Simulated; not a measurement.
# Rb2Al2F8, PBE: a self-consistent calculation at fixed positions

Program: an electronic-structure code (development build), plane waves with its own PAW datasets. The cell is a slab in vacuum. It was generated, and needn't be a real material.

## Input

Lengths are in Å, energies in eV and positions fractional. Keys for the starting density, mixing and convergence are left out.

```yaml
crystal:
  lattice:
    - [4.983058, 0.0, 0.0]
    - [0.109545, 6.204148, 0.0]
    - [0.0, 0.0, 18.28448925]
  atoms:
    - { symbol: Rb, position: [0.557121, 0.529422, 0.61101101] }
    - { symbol: Rb, position: [0.018143, 0.456912, 0.46193527] }
    - { symbol: Al, position: [0.991142, 0.019435, 0.60757124] }
    - { symbol: Al, position: [0.481666, 0.98907, 0.46090636] }
    - { symbol: F, position: [0.196705, 0.021125, 0.40438141] }
    - { symbol: F, position: [0.33012, 0.01128, 0.53989267] }
    - { symbol: F, position: [0.813718, 0.017471, 0.52096061] }
    - { symbol: F, position: [0.694392, 0.018132, 0.38898899] }
    - { symbol: F, position: [0.97722, 0.275648, 0.60564256] }
    - { symbol: F, position: [0.527805, 0.737512, 0.46911874] }
    - { symbol: F, position: [0.949839, 0.735565, 0.59391636] }
    - { symbol: F, position: [0.477355, 0.296935, 0.47468953] }
kpoints:
  mp_grid: { grid: [4, 3, 1], shift: [0.5, 0.0, 0.0] }
magnetization:
  spin_polarized: false
scf:
  occupations: { method: fermi_dirac }
hamiltonian:
  pseudopotentials: { kind: paw }
  xc: pbe
basis:
  ecutwfc: 420
```

## Result

- Free energy: -14085.9173 eV per cell, -1173.8264 eV per atom (its zero depends on the PAW datasets)
- Energy extrapolated to zero smearing: -14085.8318 eV per cell
- Valence electrons: 80
- k-points at the start of the run: 6
- Spin: not polarised

Electrons near each atom are the smooth valence density's integral over a sphere (radii in Å: Rb 1.40, Al 1.40, F 0.96). The spheres may overlap, only waves up to 11 Å⁻¹ are summed, and the values aren't ionic charges.

| Atom | Electrons |
|---|---|
| Rb 1 | 7.50 |
| Rb 2 | 7.48 |
| Al 3 | 4.08 |
| Al 4 | 6.32 |
| F 5 | 6.68 |
| F 6 | 6.82 |
| F 7 | 6.79 |
| F 8 | 6.69 |
| F 9 | 6.80 |
| F 10 | 6.84 |
| F 11 | 6.74 |
| F 12 | 6.74 |

Long-wave Fourier components of the smooth valence density, as its integral over the cell times exp(-iG·r), in electrons:

| h k l | d, Å | Re | Im |
|---|---|---|---|
| 0 0 1 | 18.285 | -70.0 | 4.18 |
| 0 0 2 | 9.142 | 44.9 | -5.29 |
| 0 1 0 | 6.204 | 12.1 | -3.24 |
| 0 0 3 | 6.095 | -16.2 | 2.61 |
| 0 1 1 | 5.875 | -12.1 | -5.61 |
| 0 1 -1 | 5.875 | -9.57 | 11.3 |
| 0 1 2 | 5.134 | 9.68 | 9.47 |
| 0 1 -2 | 5.134 | 5.30 | -13.2 |
| 1 0 0 | 4.982 | -0.70 | 4.89 |
| 1 0 1 | 4.807 | -0.49 | 1.73 |
| 1 0 -1 | 4.807 | 3.95 | -8.84 |
| 0 0 4 | 4.571 | -4.76 | 2.07 |
| 1 0 2 | 4.375 | -0.82 | -8.35 |
| 1 0 -2 | 4.375 | -8.10 | 9.24 |

This state isn't known to be the ground state.
